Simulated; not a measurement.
# O8Tl2Na6, r2SCAN: a self-consistent calculation at fixed positions

Program: an electronic-structure code (development build), plane waves with its own PAW datasets. The cell is a known structure type with other elements put in, at an estimated volume. It was generated, and needn't be a real material.

## Input

Lengths are in Å, energies in eV and positions fractional. Keys for the starting density, mixing and convergence are left out.

```yaml
crystal:
  lattice:
    - [5.780906, 0.0, 0.0]
    - [0.0, 6.593246, 0.0]
    - [-1.887504, 0.0, 5.242734]
  atoms:
    - { symbol: O, position: [0.203, 0.103, 0.0] }
    - { symbol: O, position: [0.797, 0.103, 0.5] }
    - { symbol: O, position: [0.797, 0.897, 0.0] }
    - { symbol: O, position: [0.203, 0.897, 0.5] }
    - { symbol: Tl, position: [0.0, 0.136, 0.25] }
    - { symbol: Tl, position: [0.0, 0.864, 0.75] }
    - { symbol: O, position: [0.232, 0.342, 0.471] }
    - { symbol: O, position: [0.768, 0.342, 0.029] }
    - { symbol: O, position: [0.768, 0.658, 0.529] }
    - { symbol: O, position: [0.232, 0.658, 0.971] }
    - { symbol: Na, position: [0.0, 0.619, 0.25] }
    - { symbol: Na, position: [0.0, 0.381, 0.75] }
    - { symbol: Na, position: [0.5, 0.874, 0.25] }
    - { symbol: Na, position: [0.5, 0.126, 0.75] }
    - { symbol: Na, position: [0.5, 0.394, 0.25] }
    - { symbol: Na, position: [0.5, 0.606, 0.75] }
kpoints:
  mp_grid: { grid: [4, 3, 4], shift: [0.0, 0.5, 0.5] }
magnetization:
  spin_polarized: false
scf:
  occupations: { method: fermi_dirac }
  lower_state_search: "off"
hamiltonian:
  pseudopotentials: { kind: paw }
  xc: r2scan
basis:
  ecutwfc: 500
```

## Result

- Free energy: -36391.8709 eV per cell, -2274.4919 eV per atom (its zero depends on the PAW datasets)
- Energy extrapolated to zero smearing: -36391.7211 eV per cell
- Valence electrons: 128
- k-points at the start of the run: 16
- Spin: not polarised

Electrons near each atom are the smooth valence density's integral over a sphere (radii in Å: O 0.95, Tl 1.40, Na 1.40). The spheres may overlap, only waves up to 11 Å⁻¹ are summed, and the values aren't ionic charges.

| Atom | Electrons |
|---|---|
| O 1 | 5.62 |
| O 2 | 5.62 |
| O 3 | 5.62 |
| O 4 | 5.62 |
| Tl 5 | 11.81 |
| Tl 6 | 11.81 |
| O 7 | 5.64 |
| O 8 | 5.64 |
| O 9 | 5.64 |
| O 10 | 5.64 |
| Na 11 | 8.54 |
| Na 12 | 8.54 |
| Na 13 | 8.51 |
| Na 14 | 8.51 |
| Na 15 | 8.40 |
| Na 16 | 8.40 |

Long-wave Fourier components of the smooth valence density, as its integral over the cell times exp(-iG·r), in electrons:

| h k l | d, Å | Re | Im |
|---|---|---|---|
| 0 1 0 | 6.593 | 6.71 | 0.00 |
| 1 0 0 | 5.439 | 13.8 | 0.00 |
| 1 1 0 | 4.196 | 5.45 | 0.00 |
| 1 -1 0 | 4.196 | 5.45 | 0.00 |
| 0 1 1 | 4.104 | -4.86 | 0.00 |
| 0 1 -1 | 4.104 | 4.86 | 0.00 |
| 1 1 -1 | 3.795 | 9.49 | 0.00 |
| 1 -1 -1 | 3.795 | -9.49 | 0.00 |
| 0 2 0 | 3.297 | -0.52 | 0.00 |
| 1 1 1 | 2.924 | 2.03 | 0.00 |
| 1 -1 1 | 2.924 | -2.03 | 0.00 |
| 1 2 0 | 2.819 | -2.97 | 0.00 |
| 1 -2 0 | 2.819 | -2.97 | 0.00 |
| 0 2 1 | 2.791 | 3.08 | 0.00 |

This state isn't known to be the ground state.
